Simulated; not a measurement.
# Cu8Y4, a composed functional: a self-consistent calculation at fixed positions

Program: an electronic-structure code (development build), plane waves with its own PAW datasets. The cell is a slab in vacuum. It was generated, and needn't be a real material.

## Input

Lengths are in Å, energies in eV and positions fractional. Keys for the starting density, mixing and convergence are left out.

```yaml
crystal:
  lattice:
    - [5.273444, 0.0, 0.0]
    - [-1.102922, -5.168994, 0.0]
    - [0.0, 0.0, 18.66425]
  atoms:
    - { symbol: Cu, position: [0.647229, 0.419057, 0.153579] }
    - { symbol: Cu, position: [0.407476, 0.652669, 0.358005] }
    - { symbol: Cu, position: [0.057177, 0.853724, 0.157642] }
    - { symbol: Cu, position: [0.840379, 0.104223, 0.355789] }
    - { symbol: Cu, position: [0.113217, 0.807676, 0.031619] }
    - { symbol: Cu, position: [0.789803, 0.085452, 0.228047] }
    - { symbol: Cu, position: [0.697729, 0.438949, 0.031442] }
    - { symbol: Cu, position: [0.42652, 0.65869, 0.22831] }
    - { symbol: "Y", position: [0.590662, 0.9508, 0.070711] }
    - { symbol: "Y", position: [0.336591, 0.179007, 0.27409] }
    - { symbol: "Y", position: [0.112035, 0.31562, 0.108612] }
    - { symbol: "Y", position: [0.890047, 0.61573, 0.294731] }
kpoints:
  mp_grid: { grid: [4, 4, 1], shift: [0.5, 0.0, 0.0] }
magnetization:
  spin_polarized: false
scf:
  occupations: { method: cold, width: 0.0371 }
  lower_state_search: "off"
hamiltonian:
  pseudopotentials: { kind: paw }
  xc: { exchange: { b88: 0.59, pbe: 0.41 }, correlation: pbe }
basis:
  ecutwfc: 420
```

## Result

- Free energy: -68466.4655 eV per cell, -5705.5388 eV per atom (its zero depends on the PAW datasets)
- Energy extrapolated to zero smearing: -68466.4643 eV per cell
- Valence electrons: 196
- k-points at the start of the run: 8
- Spin: not polarised

Electrons near each atom are the smooth valence density's integral over a sphere (radii in Å: Cu 1.40, Y 1.40). The spheres may overlap, only waves up to 11 Å⁻¹ are summed, and the values aren't ionic charges.

| Atom | Electrons |
|---|---|
| Cu 1 | 18.82 |
| Cu 2 | 18.33 |
| Cu 3 | 18.71 |
| Cu 4 | 18.35 |
| Cu 5 | 18.49 |
| Cu 6 | 18.79 |
| Cu 7 | 18.52 |
| Cu 8 | 18.74 |
| Y 9 | 8.98 |
| Y 10 | 8.98 |
| Y 11 | 9.02 |
| Y 12 | 8.89 |

Long-wave Fourier components of the smooth valence density, as its integral over the cell times exp(-iG·r), in electrons:

| h k l | d, Å | Re | Im |
|---|---|---|---|
| 0 0 1 | 18.664 | 53.1 | -138 |
| 0 0 2 | 9.332 | -33.3 | -31.7 |
| 0 0 3 | 6.221 | 20.9 | -12.4 |
| 0 1 0 | 5.169 | -3.37 | 17.1 |
| 1 0 0 | 5.157 | -1.56 | 24.0 |
| 0 1 1 | 4.981 | 0.62 | 4.72 |
| 0 1 -1 | 4.981 | -17.4 | 8.33 |
| 1 0 1 | 4.971 | 26.4 | 12.8 |
| 1 0 -1 | 4.971 | -7.08 | 1.38 |
| 0 0 4 | 4.666 | -1.00 | -19.8 |
| 0 1 2 | 4.522 | -7.89 | 8.01 |
| 0 1 -2 | 4.522 | -9.00 | -2.73 |
| 1 0 2 | 4.514 | 15.8 | -12.6 |
| 1 0 -2 | 4.514 | 6.85 | 4.47 |

This state isn't known to be the ground state.
